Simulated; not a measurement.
# Ir2V2, r2SCAN: a self-consistent calculation at fixed positions

Program: an electronic-structure code (development build), plane waves with its own PAW datasets. The cell is strained, with displaced atoms. It was generated, and needn't be a real material.

## Input

Lengths are in Å, energies in eV and positions fractional. Keys for the starting density, mixing and convergence are left out.

```yaml
crystal:
  lattice:
    - [3.871991, 0.002988, 0.003296]
    - [0.002988, 3.87396, -0.003809]
    - [0.003096, -0.003578, 3.640138]
  atoms:
    - { symbol: Ir, position: [0.972754, 0.954957, 0.93778] }
    - { symbol: V, position: [0.048372, 0.508194, 0.539101] }
    - { symbol: V, position: [0.506907, 0.053252, 0.558732] }
    - { symbol: Ir, position: [0.568994, 0.539136, 0.015159] }
kpoints:
  mp_grid: { grid: [5, 5, 5], shift: [0.0, 0.0, 0.0] }
magnetization:
  spin_polarized: false
scf:
  occupations: { method: fermi_dirac }
  lower_state_search: "off"
hamiltonian:
  pseudopotentials: { kind: paw }
  xc: r2scan
basis:
  ecutwfc: 500
```

## Result

- Free energy: -29731.3009 eV per cell, -7432.8252 eV per atom (its zero depends on the PAW datasets)
- Energy extrapolated to zero smearing: -29731.2194 eV per cell
- Valence electrons: 60
- k-points at the start of the run: 63
- Spin: not polarised

Electrons near each atom are the smooth valence density's integral over a sphere (radii in Å: Ir 1.40, V 1.40). The spheres may overlap, only waves up to 11 Å⁻¹ are summed, and the values aren't ionic charges.

| Atom | Electrons |
|---|---|
| Ir 1 | 16.68 |
| V 2 | 12.79 |
| V 3 | 12.78 |
| Ir 4 | 16.53 |

Long-wave Fourier components of the smooth valence density, as the integral over the cell of the density times exp(-iG·r), in electrons:

| h k l | d, Å | Re | Im |
|---|---|---|---|
| 0 1 0 | 3.874 | -0.67 | 3.66 |
| 1 0 0 | 3.872 | 0.50 | 4.70 |
| 0 0 1 | 3.640 | 4.44 | 9.15 |
| 1 1 0 | 2.741 | 0.70 | 3.90 |
| 1 -1 0 | 2.736 | 2.97 | -3.02 |
| 0 1 -1 | 2.655 | -0.12 | 1.55 |
| 1 0 1 | 2.654 | 0.31 | 10.0 |
| 0 1 1 | 2.650 | 0.06 | 11.1 |
| 1 0 -1 | 2.650 | -0.14 | 3.84 |
| 1 -1 1 | 2.190 | 24.4 | -3.50 |
| 1 1 -1 | 2.190 | 24.7 | -3.99 |
| 1 1 1 | 2.189 | 18.8 | -7.46 |
| 1 -1 -1 | 2.185 | 23.5 | 0.00 |
| 0 2 0 | 1.937 | 18.8 | -3.57 |

This state isn't known to be the ground state.
